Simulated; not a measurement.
# Sb2C2I2, PBE: a self-consistent calculation at fixed positions

Program: an electronic-structure code (development build), plane waves with its own PAW datasets. The cell is a known structure type with other elements put in, then strained and with its atoms displaced. It was generated, and needn't be a real material.

## Input

Lengths are in Å, energies in eV and positions fractional. Keys for the starting density, mixing and convergence are left out.

```yaml
crystal:
  lattice:
    - [0.032233, 3.953878, -0.036162]
    - [3.690294, -1.947032, -0.037036]
    - [0.719083, 0.101775, -10.514272]
  atoms:
    - { symbol: Sb, position: [0.175558, 0.264463, 0.858182] }
    - { symbol: Sb, position: [0.875945, 0.757995, 0.121935] }
    - { symbol: C, position: [0.407344, 0.84922, 0.952287] }
    - { symbol: C, position: [0.577265, 0.139467, 0.033695] }
    - { symbol: I, position: [0.186957, 0.356049, 0.32904] }
    - { symbol: I, position: [0.815209, 0.670542, 0.671395] }
kpoints:
  mp_grid: { grid: [5, 5, 2], shift: [0.0, 0.5, 0.5] }
magnetization:
  spin_polarized: false
scf:
  occupations: { method: fermi_dirac }
  lower_state_search: "off"
hamiltonian:
  pseudopotentials: { kind: paw }
  xc: pbe
basis:
  ecutwfc: 420
```

## Result

- Free energy: -28491.0692 eV per cell, -4748.5115 eV per atom (its zero depends on the PAW datasets)
- Energy extrapolated to zero smearing: -28491.0199 eV per cell
- Valence electrons: 72
- k-points at the start of the run: 25
- Spin: not polarised

Electrons near each atom are the smooth valence density's integral over a sphere (radii in Å: Sb 1.40, C 1.06, I 1.40). The spheres may overlap, only waves up to 11 Å⁻¹ are summed, and the values aren't ionic charges.

| Atom | Electrons |
|---|---|
| Sb 1 | 12.90 |
| Sb 2 | 12.84 |
| C 3 | 3.87 |
| C 4 | 3.85 |
| I 5 | 15.05 |
| I 6 | 15.08 |

Long-wave Fourier components of the smooth valence density, as its integral over the cell times exp(-iG·r), in electrons:

| h k l | d, Å | Re | Im |
|---|---|---|---|
| 0 0 1 | 10.501 | 11.1 | 1.50 |
| 0 0 2 | 5.251 | -11.7 | 0.35 |
| 0 1 0 | 3.694 | -9.99 | 1.22 |
| 0 1 1 | 3.579 | 5.56 | 0.98 |
| 1 0 0 | 3.507 | 15.8 | -2.15 |
| 0 0 3 | 3.500 | 11.2 | -2.50 |
| 1 -1 0 | 3.464 | 23.0 | -0.51 |
| 0 1 -1 | 3.397 | 12.0 | 0.06 |
| 1 0 1 | 3.383 | -6.64 | -2.04 |
| 1 -1 -1 | 3.312 | -7.33 | -4.44 |
| 1 0 -1 | 3.272 | 5.12 | 0.70 |
| 1 -1 1 | 3.267 | 6.93 | 0.41 |
| 0 1 2 | 3.146 | 39.6 | -0.73 |
| 1 0 2 | 2.994 | 22.2 | -0.88 |

This state isn't known to be the ground state.
